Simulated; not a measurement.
# P8Zr6, r2SCAN: a self-consistent calculation at fixed positions

Program: an electronic-structure code (development build), plane waves with its own PAW datasets. The cell is a known structure type with other elements put in, at an estimated volume. It was generated, and needn't be a real material.

## Input

Lengths are in Å, energies in eV and positions fractional. Keys for the starting density, mixing and convergence are left out.

```yaml
crystal:
  lattice:
    - [-6.466484, 0.0, 2.677858]
    - [0.0, 0.0, 5.355717]
    - [0.0, 7.940395, 2.677858]
  atoms:
    - { symbol: P, position: [0.3066, 0.4442, 0.8478] }
    - { symbol: P, position: [0.6934, 0.5986, 0.1522] }
    - { symbol: P, position: [0.1934, 0.0008, 0.3478] }
    - { symbol: P, position: [0.8066, 0.542, 0.6522] }
    - { symbol: P, position: [0.8436, 0.8223, 0.0048] }
    - { symbol: P, position: [0.1564, 0.6707, 0.9952] }
    - { symbol: P, position: [0.6564, 0.9159, 0.5048] }
    - { symbol: P, position: [0.3436, 0.0771, 0.4952] }
    - { symbol: Zr, position: [0.50936, 0.16984, 0.16252] }
    - { symbol: Zr, position: [0.49064, 0.84172, 0.83748] }
    - { symbol: Zr, position: [0.99064, 0.9292, 0.66252] }
    - { symbol: Zr, position: [0.00936, 0.58236, 0.33748] }
    - { symbol: Zr, position: [0.0, 0.25, 0.0] }
    - { symbol: Zr, position: [0.5, 0.5, 0.5] }
kpoints:
  mp_grid: { grid: [3, 4, 3], shift: [0.0, 0.0, 0.0] }
magnetization:
  spin_polarized: false
scf:
  occupations: { method: fermi_dirac }
  lower_state_search: "off"
hamiltonian:
  pseudopotentials: { kind: paw }
  xc: r2scan
basis:
  ecutwfc: 500
```

## Result

- Free energy: -31249.3665 eV per cell, -2232.0976 eV per atom (its zero depends on the PAW datasets)
- Energy extrapolated to zero smearing: -31249.2149 eV per cell
- Valence electrons: 112
- k-points at the start of the run: 19
- Spin: not polarised

Electrons near each atom are the smooth valence density's integral over a sphere (radii in Å: P 1.39, Zr 1.40). The spheres may overlap, only waves up to 11 Å⁻¹ are summed, and the values aren't ionic charges.

| Atom | Electrons |
|---|---|
| P 1 | 5.05 |
| P 2 | 5.05 |
| P 3 | 5.05 |
| P 4 | 5.05 |
| P 5 | 5.48 |
| P 6 | 5.48 |
| P 7 | 5.48 |
| P 8 | 5.48 |
| Zr 9 | 9.90 |
| Zr 10 | 9.90 |
| Zr 11 | 9.90 |
| Zr 12 | 9.90 |
| Zr 13 | 9.92 |
| Zr 14 | 9.93 |

Long-wave Fourier components of the smooth valence density, as its integral over the cell times exp(-iG·r), in electrons:

| h k l | d, Å | Re | Im |
|---|---|---|---|
| 1 0 1 | 5.014 | 4.06 | 0.00 |
| 1 0 -1 | 5.014 | 4.06 | 0.00 |
| 0 1 0 | 4.724 | 0.43 | 6.58 |
| 0 1 1 | 4.724 | -6.58 | 0.43 |
| 1 1 0 | 4.724 | -6.58 | 0.43 |
| 1 1 1 | 4.724 | 0.43 | 6.58 |
| 0 0 2 | 3.970 | 8.68 | 0.00 |
| 0 1 2 | 3.615 | -13.1 | -12.5 |
| 0 1 -1 | 3.615 | 12.5 | -13.1 |
| 1 1 2 | 3.615 | 12.5 | -13.1 |
| 1 1 -1 | 3.615 | -13.1 | -12.5 |
| 1 0 2 | 3.383 | 9.67 | 0.00 |
| 1 0 -2 | 3.383 | -9.67 | 0.00 |
| 1 -1 0 | 3.286 | 2.67 | -3.21 |

This state isn't known to be the ground state.
